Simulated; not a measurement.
# F6ZnAu, r2SCAN: a self-consistent calculation at fixed positions

Program: an electronic-structure code (development build), plane waves with its own PAW datasets. The cell is a known structure type with other elements put in, then strained and with its atoms displaced. It was generated, and needn't be a real material.

## Input

Lengths are in Å, energies in eV and positions fractional. Keys for the starting density, mixing and convergence are left out.

```yaml
crystal:
  lattice:
    - [4.869307, -0.033929, -0.092164]
    - [-2.464036, 4.253832, -0.041479]
    - [-2.531471, 1.333785, 4.554223]
  atoms:
    - { symbol: F, position: [0.213143, 0.079189, 0.706408] }
    - { symbol: F, position: [0.965206, 0.506621, 0.769205] }
    - { symbol: F, position: [0.61797, 0.753776, 0.772827] }
    - { symbol: F, position: [0.7861, 0.981217, 0.211147] }
    - { symbol: F, position: [0.109502, 0.663527, 0.176412] }
    - { symbol: F, position: [0.356991, 0.275947, 0.259124] }
    - { symbol: Zn, position: [0.508628, 0.448049, 0.493697] }
    - { symbol: Au, position: [0.00913, 0.947942, 0.060644] }
kpoints:
  mp_grid: { grid: [5, 5, 4], shift: [0.0, 0.5, 0.0] }
magnetization:
  spin_polarized: false
scf:
  occupations: { method: methfessel_paxton, width: 0.0603 }
  lower_state_search: "off"
hamiltonian:
  pseudopotentials: { kind: paw }
  xc: r2scan
basis:
  ecutwfc: 500
```

## Result

- Free energy: -21331.4989 eV per cell, -2666.4374 eV per atom (its zero depends on the PAW datasets)
- Energy extrapolated to zero smearing: -21331.4983 eV per cell
- Valence electrons: 73
- k-points at the start of the run: 51
- Spin: not polarised

Electrons near each atom are the smooth valence density's integral over a sphere (radii in Å: F 0.96, Zn 1.40, Au 1.40). The spheres may overlap, only waves up to 11 Å⁻¹ are summed, and the values aren't ionic charges.

| Atom | Electrons |
|---|---|
| F 1 | 6.72 |
| F 2 | 6.71 |
| F 3 | 6.75 |
| F 4 | 6.88 |
| F 5 | 7.44 |
| F 6 | 7.07 |
| Zn 7 | 13.22 |
| Au 8 | 20.47 |

Long-wave Fourier components of the smooth valence density, as its integral over the cell times exp(-iG·r), in electrons:

| h k l | d, Å | Re | Im |
|---|---|---|---|
| 0 0 1 | 4.532 | 7.72 | -4.95 |
| 0 1 0 | 4.091 | 5.63 | 4.72 |
| 1 -1 -1 | 4.068 | -0.61 | 6.45 |
| 1 0 0 | 3.946 | 9.54 | -3.48 |
| 1 0 -1 | 3.657 | 25.6 | 4.45 |
| 1 -1 0 | 3.582 | 24.1 | -9.04 |
| 0 1 1 | 3.528 | 15.3 | 4.13 |
| 0 1 -1 | 2.707 | 17.2 | 15.3 |
| 1 -1 -2 | 2.670 | 13.8 | -1.13 |
| 1 0 1 | 2.573 | 16.8 | -1.51 |
| 1 -2 -1 | 2.458 | -0.83 | -13.2 |
| 2 -1 -1 | 2.433 | 4.15 | -2.65 |
| 1 1 0 | 2.426 | 4.75 | 8.56 |
| 1 0 -2 | 2.340 | 0.48 | 12.1 |

This state isn't known to be the ground state.
